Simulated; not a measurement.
# Pd2RhAl3, r2SCAN: a self-consistent calculation at fixed positions

Program: an electronic-structure code (development build), plane waves with its own PAW datasets. The cell is a known structure type with other elements put in, then strained and with its atoms displaced. It was generated, and needn't be a real material.

## Input

Lengths are in Å, energies in eV and positions fractional. Keys for the starting density, mixing and convergence are left out.

```yaml
crystal:
  lattice:
    - [2.526115, 4.369586, -0.061287]
    - [-2.55016, 4.383468, -0.034428]
    - [-0.020839, -0.042874, 3.919255]
  atoms:
    - { symbol: Pd, position: [0.338377, 0.332238, 0.984179] }
    - { symbol: Pd, position: [0.666185, 0.678586, 0.997791] }
    - { symbol: Rh, position: [0.999121, 0.997947, 0.971864] }
    - { symbol: Al, position: [0.508783, 0.495462, 0.50908] }
    - { symbol: Al, position: [0.483315, 0.012076, 0.49549] }
    - { symbol: Al, position: [0.001934, 0.501812, 0.504328] }
kpoints:
  mp_grid: { grid: [4, 4, 5], shift: [0.0, 0.5, 0.0] }
magnetization:
  spin_polarized: false
scf:
  occupations: { method: fermi_dirac }
  lower_state_search: "off"
hamiltonian:
  pseudopotentials: { kind: paw }
  xc: r2scan
basis:
  ecutwfc: 500
```

## Result

- Free energy: -22009.5143 eV per cell, -3668.2524 eV per atom (its zero depends on the PAW datasets)
- Energy extrapolated to zero smearing: -22009.4653 eV per cell
- Valence electrons: 62
- k-points at the start of the run: 40
- Spin: not polarised

Electrons near each atom are the smooth valence density's integral over a sphere (radii in Å: Pd 1.40, Rh 1.40, Al 1.40). The spheres may overlap, only waves up to 11 Å⁻¹ are summed, and the values aren't ionic charges.

| Atom | Electrons |
|---|---|
| Pd 1 | 17.81 |
| Pd 2 | 17.77 |
| Rh 3 | 15.97 |
| Al 4 | 2.70 |
| Al 5 | 2.74 |
| Al 6 | 2.71 |

Long-wave Fourier components of the smooth valence density, as its integral over the cell times exp(-iG·r), in electrons:

| h k l | d, Å | Re | Im |
|---|---|---|---|
| 0 1 0 | 4.402 | -1.33 | 0.49 |
| 1 0 0 | 4.380 | -2.79 | 0.20 |
| 1 1 0 | 4.376 | -2.93 | 0.94 |
| 0 0 1 | 3.918 | 36.8 | 3.93 |
| 1 1 -1 | 2.951 | -0.10 | -0.53 |
| 1 0 -1 | 2.950 | -1.75 | -0.87 |
| 0 1 -1 | 2.929 | -0.60 | -0.56 |
| 0 1 1 | 2.924 | 1.07 | 1.76 |
| 1 0 1 | 2.892 | -0.12 | 1.46 |
| 1 1 1 | 2.888 | -1.96 | 1.95 |
| 1 -1 0 | 2.538 | 29.1 | 0.28 |
| 1 2 0 | 2.535 | 28.9 | -1.33 |
| 2 1 0 | 2.523 | 28.9 | -0.98 |
| 0 2 0 | 2.201 | -2.06 | 0.86 |

This state isn't known to be the ground state.
